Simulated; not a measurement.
# Rb2ErBr5W, revPBE: a self-consistent calculation at fixed positions

Program: an electronic-structure code (development build), plane waves with its own PAW datasets. The cell is a crystal's, with a point defect. It was generated, and needn't be a real material.

## Input

Lengths are in Å, energies in eV and positions fractional. Keys for the starting density, mixing and convergence are left out.

```yaml
crystal:
  lattice:
    - [-0.093454, 4.985453, 5.247122]
    - [5.172973, 0.000738, 5.152931]
    - [5.181159, 4.899447, -0.007449]
  atoms:
    - { symbol: Rb, position: [0.249766, 0.260316, 0.198253] }
    - { symbol: Rb, position: [0.706262, 0.733268, 0.808745] }
    - { symbol: Er, position: [0.784429, 0.213506, 0.281211] }
    - { symbol: Br, position: [0.272128, 0.740061, 0.258939] }
    - { symbol: Br, position: [0.21216, 0.736769, 0.777854] }
    - { symbol: Br, position: [0.792197, 0.241275, 0.758009] }
    - { symbol: Br, position: [0.285391, 0.248812, 0.753526] }
    - { symbol: Br, position: [0.772816, 0.765311, 0.266323] }
    - { symbol: W, position: [0.047293, 0.98451, 0.975769] }
kpoints:
  mp_grid: { grid: [3, 3, 3], shift: [0.0, 0.5, 0.5] }
magnetization:
  spin_polarized: false
scf:
  occupations: { method: fermi_dirac }
  lower_state_search: "off"
hamiltonian:
  pseudopotentials: { kind: paw }
  xc: revpbe
total_charge: -1
basis:
  ecutwfc: 420
```

## Result

- Free energy: -42967.2208 eV per cell, -4774.1356 eV per atom (its zero depends on the PAW datasets)
- Energy extrapolated to zero smearing: -42966.8705 eV per cell
- Valence electrons: 90
- k-points at the start of the run: 14
- Spin: not polarised

Electrons near each atom are the smooth valence density's integral over a sphere (radii in Å: Rb 1.40, Er 1.40, Br 1.40, W 1.40). The spheres may overlap, only waves up to 11 Å⁻¹ are summed, and the values aren't ionic charges.

| Atom | Electrons |
|---|---|
| Rb 1 | 7.52 |
| Rb 2 | 7.51 |
| Er 3 | 20.13 |
| Br 4 | 6.22 |
| Br 5 | 6.32 |
| Br 6 | 6.31 |
| Br 7 | 6.18 |
| Br 8 | 6.18 |
| W 9 | 12.78 |

Long-wave Fourier components of the smooth valence density, as its integral over the cell times exp(-iG·r), in electrons:

| h k l | d, Å | Re | Im |
|---|---|---|---|
| 1 0 0 | 6.015 | 15.1 | 9.60 |
| 0 0 1 | 5.879 | 13.1 | -11.7 |
| 1 1 1 | 5.873 | 6.85 | -14.6 |
| 0 1 0 | 5.872 | 14.9 | -12.1 |
| 0 1 1 | 5.223 | -4.76 | 1.45 |
| 1 1 0 | 5.202 | 22.0 | -1.52 |
| 1 0 1 | 4.941 | 20.3 | -10.0 |
| 1 0 -1 | 3.722 | -2.80 | -3.82 |
| 1 2 1 | 3.651 | -0.77 | 1.78 |
| 1 -1 0 | 3.619 | -0.05 | 5.29 |
| 2 1 1 | 3.613 | 22.9 | 1.32 |
| 1 1 2 | 3.560 | -1.49 | 7.13 |
| 0 1 -1 | 3.553 | 21.2 | 6.52 |
| 1 -1 -1 | 3.168 | 4.79 | -15.0 |

This state isn't known to be the ground state.
